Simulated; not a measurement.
# TeK2Cl6, PBE: a self-consistent calculation at fixed positions

Program: an electronic-structure code (development build), plane waves with its own PAW datasets. The cell is strained, with displaced atoms. It was generated, and needn't be a real material.

## Input

Lengths are in Å, energies in eV and positions fractional. Keys for the starting density, mixing and convergence are left out.

```yaml
crystal:
  lattice:
    - [0.116773, 7.050968, -0.131484]
    - [7.145004, 0.116773, -0.04643]
    - [3.663719, 3.676845, -5.171854]
  atoms:
    - { symbol: Te, position: [0.998457, 0.987862, 0.009524] }
    - { symbol: K, position: [0.252445, 0.746872, 0.517255] }
    - { symbol: K, position: [0.743243, 0.250466, 0.52771] }
    - { symbol: Cl, position: [0.238796, 0.245116, 0.506213] }
    - { symbol: Cl, position: [0.746343, 0.74606, 0.514069] }
    - { symbol: Cl, position: [0.241302, 0.260453, 0.98362] }
    - { symbol: Cl, position: [0.259606, 0.74432, 0.008493] }
    - { symbol: Cl, position: [0.74337, 0.778613, 0.016966] }
    - { symbol: Cl, position: [0.744867, 0.254782, 0.996281] }
kpoints:
  mp_grid: { grid: [3, 3, 4], shift: [0.5, 0.5, 0.0] }
magnetization:
  spin_polarized: false
scf:
  occupations: { method: fermi_dirac }
  lower_state_search: "off"
hamiltonian:
  pseudopotentials: { kind: paw }
  xc: pbe
basis:
  ecutwfc: 420
```

## Result

- Free energy: -16543.3376 eV per cell, -1838.1486 eV per atom (its zero depends on the PAW datasets)
- Energy extrapolated to zero smearing: -16543.3376 eV per cell
- Valence electrons: 76
- k-points at the start of the run: 19
- Spin: not polarised

Electrons near each atom are the smooth valence density's integral over a sphere (radii in Å: Te 1.40, K 1.40, Cl 1.28). The spheres may overlap, only waves up to 11 Å⁻¹ are summed, and the values aren't ionic charges.

| Atom | Electrons |
|---|---|
| Te 1 | 13.98 |
| K 2 | 7.78 |
| K 3 | 7.78 |
| Cl 4 | 6.19 |
| Cl 5 | 6.19 |
| Cl 6 | 6.23 |
| Cl 7 | 6.21 |
| Cl 8 | 6.28 |
| Cl 9 | 6.19 |

Long-wave Fourier components of the smooth valence density, as its integral over the cell times exp(-iG·r), in electrons:

| h k l | d, Å | Re | Im |
|---|---|---|---|
| 1 0 1 | 5.891 | 13.0 | -0.57 |
| 0 1 1 | 5.876 | 15.6 | -0.20 |
| 0 1 0 | 5.810 | 13.4 | 0.81 |
| 1 0 0 | 5.692 | 12.6 | 0.12 |
| 1 1 1 | 5.099 | 10.1 | 2.66 |
| 0 0 1 | 5.080 | 9.87 | 1.74 |
| 1 -1 0 | 4.936 | 9.48 | 1.35 |
| 1 1 2 | 3.664 | 13.3 | -2.63 |
| 1 -1 1 | 3.571 | 13.0 | -0.80 |
| 0 2 1 | 3.571 | 13.6 | 1.63 |
| 1 1 0 | 3.537 | 13.2 | 1.05 |
| 2 0 1 | 3.522 | 13.2 | -1.92 |
| 1 -1 -1 | 3.510 | 12.8 | 2.33 |
| 1 2 2 | 3.101 | 6.34 | 1.07 |

This state isn't known to be the ground state.
